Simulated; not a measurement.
# Fe2N4C2, a composed functional: a self-consistent calculation at fixed positions

Program: an electronic-structure code (development build), plane waves with its own PAW datasets. The cell is strained, with displaced atoms. It was generated, and needn't be a real material.

## Input

Lengths are in Å, energies in eV and positions fractional. Keys for the starting density, mixing and convergence are left out.

```yaml
crystal:
  lattice:
    - [1.60955, 2.838325, -0.084431]
    - [-1.646531, 2.859676, -0.091475]
    - [0.020256, -0.292067, 9.43005]
  atoms:
    - { symbol: Fe, position: [0.987849, 0.998429, 0.497888] }
    - { symbol: Fe, position: [0.003066, 0.992021, 0.001014] }
    - { symbol: "N", position: [0.65143, 0.66694, 0.38842] }
    - { symbol: "N", position: [0.3503, 0.315096, 0.8835] }
    - { symbol: "N", position: [0.635924, 0.665034, 0.11373] }
    - { symbol: "N", position: [0.320171, 0.346372, 0.616025] }
    - { symbol: C, position: [0.651491, 0.680071, 0.253684] }
    - { symbol: C, position: [0.333614, 0.319239, 0.755824] }
kpoints:
  mp_grid: { grid: [6, 6, 2], shift: [0.5, 0.0, 0.0] }
magnetization:
  spin_polarized: false
scf:
  occupations: { method: fermi_dirac, width: 0.0928 }
  lower_state_search: "off"
hamiltonian:
  pseudopotentials: { kind: paw }
  xc: { exchange: slater, correlation: none }
basis:
  ecutwfc: 420
```

## Result

- Free energy: -10622.4943 eV per cell, -1327.8118 eV per atom (its zero depends on the PAW datasets)
- Energy extrapolated to zero smearing: -10622.3446 eV per cell
- Valence electrons: 60
- k-points at the start of the run: 36
- Spin: not polarised

Electrons near each atom are the smooth valence density's integral over a sphere (radii in Å: Fe 1.40, N 1.02, C 1.06). The spheres may overlap, only waves up to 11 Å⁻¹ are summed, and the values aren't ionic charges.

| Atom | Electrons |
|---|---|
| Fe 1 | 15.59 |
| Fe 2 | 15.61 |
| N 3 | 5.17 |
| N 4 | 5.31 |
| N 5 | 5.08 |
| N 6 | 5.05 |
| C 7 | 4.76 |
| C 8 | 4.99 |

Long-wave Fourier components of the smooth valence density, as the integral over the cell of the density times exp(-iG·r), in electrons:

| h k l | d, Å | Re | Im |
|---|---|---|---|
| 0 0 1 | 9.416 | -0.01 | -0.14 |
| 0 0 2 | 4.708 | 23.6 | 0.50 |
| 0 0 3 | 3.139 | -0.23 | -0.93 |
| 1 1 0 | 2.845 | 14.3 | 0.80 |
| 0 1 0 | 2.842 | 14.1 | 0.59 |
| 1 0 0 | 2.810 | 12.6 | 0.04 |
| 1 1 -1 | 2.771 | 10.8 | 0.44 |
| 0 1 -1 | 2.747 | -10.1 | 0.23 |
| 1 0 -1 | 2.713 | -10.2 | -1.39 |
| 0 1 1 | 2.695 | 10.6 | -0.14 |
| 1 1 1 | 2.678 | -9.94 | -1.52 |
| 1 0 1 | 2.673 | 9.07 | -0.78 |
| 1 1 -2 | 2.504 | 21.6 | 1.28 |
| 0 1 -2 | 2.470 | 20.4 | 0.30 |

This state isn't known to be the ground state. Spin polarisation was switched off, and a magnetic state may lie much lower.
